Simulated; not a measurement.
# F6CoLi, PBE: a self-consistent calculation at fixed positions

Program: an electronic-structure code (development build), plane waves with its own PAW datasets. The cell is a known structure type with other elements put in, then strained and with its atoms displaced. It was generated, and needn't be a real material.

## Input

Lengths are in Å, energies in eV and positions fractional. Keys for the starting density, mixing and convergence are left out.

```yaml
crystal:
  lattice:
    - [5.022746, -0.054055, -0.088559]
    - [-2.558186, 4.38957, 0.049349]
    - [-0.04772, -2.903141, 4.446665]
  atoms:
    - { symbol: F, position: [0.457516, 0.270049, 0.2691] }
    - { symbol: F, position: [0.967115, 0.383383, 0.204331] }
    - { symbol: F, position: [0.792051, 0.833202, 0.223146] }
    - { symbol: F, position: [0.592357, 0.810019, 0.749061] }
    - { symbol: F, position: [0.949273, 0.531879, 0.765818] }
    - { symbol: F, position: [0.198253, 0.190315, 0.77678] }
    - { symbol: Co, position: [0.467258, 0.946334, 0.460871] }
    - { symbol: Li, position: [0.992741, 0.97026, 0.001756] }
kpoints:
  mp_grid: { grid: [5, 5, 4], shift: [0.5, 0.5, 0.0] }
magnetization:
  spin_polarized: false
scf:
  occupations: { method: fermi_dirac }
  lower_state_search: "off"
hamiltonian:
  pseudopotentials: { kind: paw }
  xc: pbe
basis:
  ecutwfc: 420
```

## Result

- Free energy: -10171.5073 eV per cell, -1271.4384 eV per atom (its zero depends on the PAW datasets)
- Energy extrapolated to zero smearing: -10171.2986 eV per cell
- Valence electrons: 62
- k-points at the start of the run: 51
- Spin: not polarised

Electrons near each atom are the smooth valence density's integral over a sphere (radii in Å: F 0.96, Co 1.39, Li 1.40). The spheres may overlap, only waves up to 11 Å⁻¹ are summed, and the values aren't ionic charges.

| Atom | Electrons |
|---|---|
| F 1 | 6.47 |
| F 2 | 6.46 |
| F 3 | 6.52 |
| F 4 | 6.48 |
| F 5 | 6.49 |
| F 6 | 6.45 |
| Co 7 | 15.53 |
| Li 8 | 4.59 |

Long-wave Fourier components of the smooth valence density, as its integral over the cell times exp(-iG·r), in electrons:

| h k l | d, Å | Re | Im |
|---|---|---|---|
| 0 0 1 | 4.448 | -7.84 | -3.16 |
| 1 -1 0 | 4.211 | -6.59 | 3.16 |
| 0 1 -1 | 4.144 | -6.59 | -1.83 |
| 1 0 0 | 4.067 | -6.99 | 2.32 |
| 1 0 -1 | 3.671 | 13.1 | -0.81 |
| 0 1 0 | 3.654 | 10.9 | 1.26 |
| 1 -1 1 | 3.616 | 11.3 | 1.44 |
| 1 -1 -1 | 2.698 | 15.5 | -2.41 |
| 0 1 -2 | 2.648 | 13.5 | 0.23 |
| 1 0 1 | 2.601 | 19.7 | 6.53 |
| 1 -2 1 | 2.540 | -0.01 | -2.82 |
| 2 -1 0 | 2.510 | 0.14 | -0.80 |
| 1 1 -1 | 2.493 | -0.70 | 7.50 |
| 1 0 -2 | 2.300 | -14.3 | 2.01 |

This state isn't known to be the ground state.
